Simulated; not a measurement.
# VAl7N8, PBE +U: a self-consistent calculation at fixed positions

Program: an electronic-structure code (development build), plane waves with its own PAW datasets. The cell is a crystal's, with a point defect. It was generated, and needn't be a real material.

## Input

Lengths are in Å, energies in eV and positions fractional. Keys for the starting density, mixing and convergence are left out.

```yaml
crystal:
  lattice:
    - [0.0, 4.39578926, 4.39578926]
    - [4.39578926, 0.0, 4.39578926]
    - [4.39578926, 4.39578926, 0.0]
  atoms:
    - { symbol: V, position: [0.0, 0.0, 0.0], spin: 2.0 }
    - { symbol: Al, position: [0.0, 0.0, 0.5] }
    - { symbol: Al, position: [0.0, 0.5, 0.0] }
    - { symbol: Al, position: [0.0, 0.5, 0.5] }
    - { symbol: Al, position: [0.5, 0.0, 0.0] }
    - { symbol: Al, position: [0.5, 0.0, 0.5] }
    - { symbol: Al, position: [0.5, 0.5, 0.0] }
    - { symbol: Al, position: [0.5, 0.5, 0.5] }
    - { symbol: "N", position: [0.125, 0.125, 0.125] }
    - { symbol: "N", position: [0.125, 0.125, 0.625] }
    - { symbol: "N", position: [0.125, 0.625, 0.125] }
    - { symbol: "N", position: [0.125, 0.625, 0.625] }
    - { symbol: "N", position: [0.625, 0.125, 0.125] }
    - { symbol: "N", position: [0.625, 0.125, 0.625] }
    - { symbol: "N", position: [0.625, 0.625, 0.125] }
    - { symbol: "N", position: [0.625, 0.625, 0.625] }
kpoints:
  mp_grid: { grid: [4, 4, 4], shift: [0.0, 0.0, 0.0] }
magnetization:
  spin_polarized: true
scf:
  occupations: { method: fermi_dirac }
hamiltonian:
  pseudopotentials: { kind: paw }
  xc: pbe
  hubbard:
    projectors: all-electron-ortho-atomic
    sites: [{ species: V, l: d, u_eff: 5.9 }]
basis:
  ecutwfc: 420
```

## Result

- Free energy: -9762.1634 eV per cell, -610.1352 eV per atom (its zero depends on the PAW datasets)
- Energy extrapolated to zero smearing: -9762.1634 eV per cell
- Valence electrons: 74
- k-points at the start of the run: 8
- Spin: collinear
- Total spin moment of the cell: about 2.0 μB

Electrons near each atom are the smooth valence density's integral over a sphere (radii in Å: V 1.40, Al 1.40, N 1.02). The spheres may overlap, only waves up to 11 Å⁻¹ are summed, and the values aren't ionic charges. The spin moments are the program's own, from other spheres that don't overlap.

| Atom | Electrons | Spin moment, μB |
|---|---|---|
| V 1 | 13.22 | 1.47 |
| Al 2 | 3.37 | 0.00 |
| Al 3 | 3.37 | 0.00 |
| Al 4 | 3.37 | 0.00 |
| Al 5 | 3.37 | 0.00 |
| Al 6 | 3.37 | 0.00 |
| Al 7 | 3.37 | 0.00 |
| Al 8 | 3.36 | 0.00 |
| N 9 | 5.18 | -0.01 |
| N 10 | 5.18 | -0.01 |
| N 11 | 5.18 | -0.01 |
| N 12 | 5.15 | 0.00 |
| N 13 | 5.18 | -0.01 |
| N 14 | 5.15 | 0.00 |
| N 15 | 5.15 | 0.00 |
| N 16 | 5.15 | 0.00 |

Eigenvalues of the Hubbard occupation matrices (spin up; spin down):

- V 1 3d: 0.24 0.24 0.24 0.99 0.99; 0.06 0.06 0.19 0.19 0.19

Long-wave Fourier components of the smooth valence density, as its integral over the cell times exp(-iG·r), in electrons:

| h k l | d, Å | Re | Im |
|---|---|---|---|
| 0 0 1 | 5.076 | 9.13 | -0.02 |
| 0 1 0 | 5.076 | 9.13 | -0.02 |
| 1 0 0 | 5.076 | 9.13 | -0.02 |
| 1 1 1 | 5.076 | 9.13 | 0.02 |
| 0 1 1 | 4.396 | 8.86 | 0.00 |
| 1 0 1 | 4.396 | 8.86 | 0.00 |
| 1 1 0 | 4.396 | 8.86 | 0.00 |
| 1 2 1 | 3.108 | 7.94 | 0.00 |
| 2 1 1 | 3.108 | 7.94 | 0.00 |
| 0 1 -1 | 3.108 | 7.94 | 0.00 |
| 1 0 -1 | 3.108 | 7.94 | 0.00 |
| 1 1 2 | 3.108 | 7.94 | 0.00 |
| 1 -1 0 | 3.108 | 7.94 | 0.00 |
| 0 1 2 | 2.651 | 7.32 | -0.01 |

This state isn't known to be the ground state.
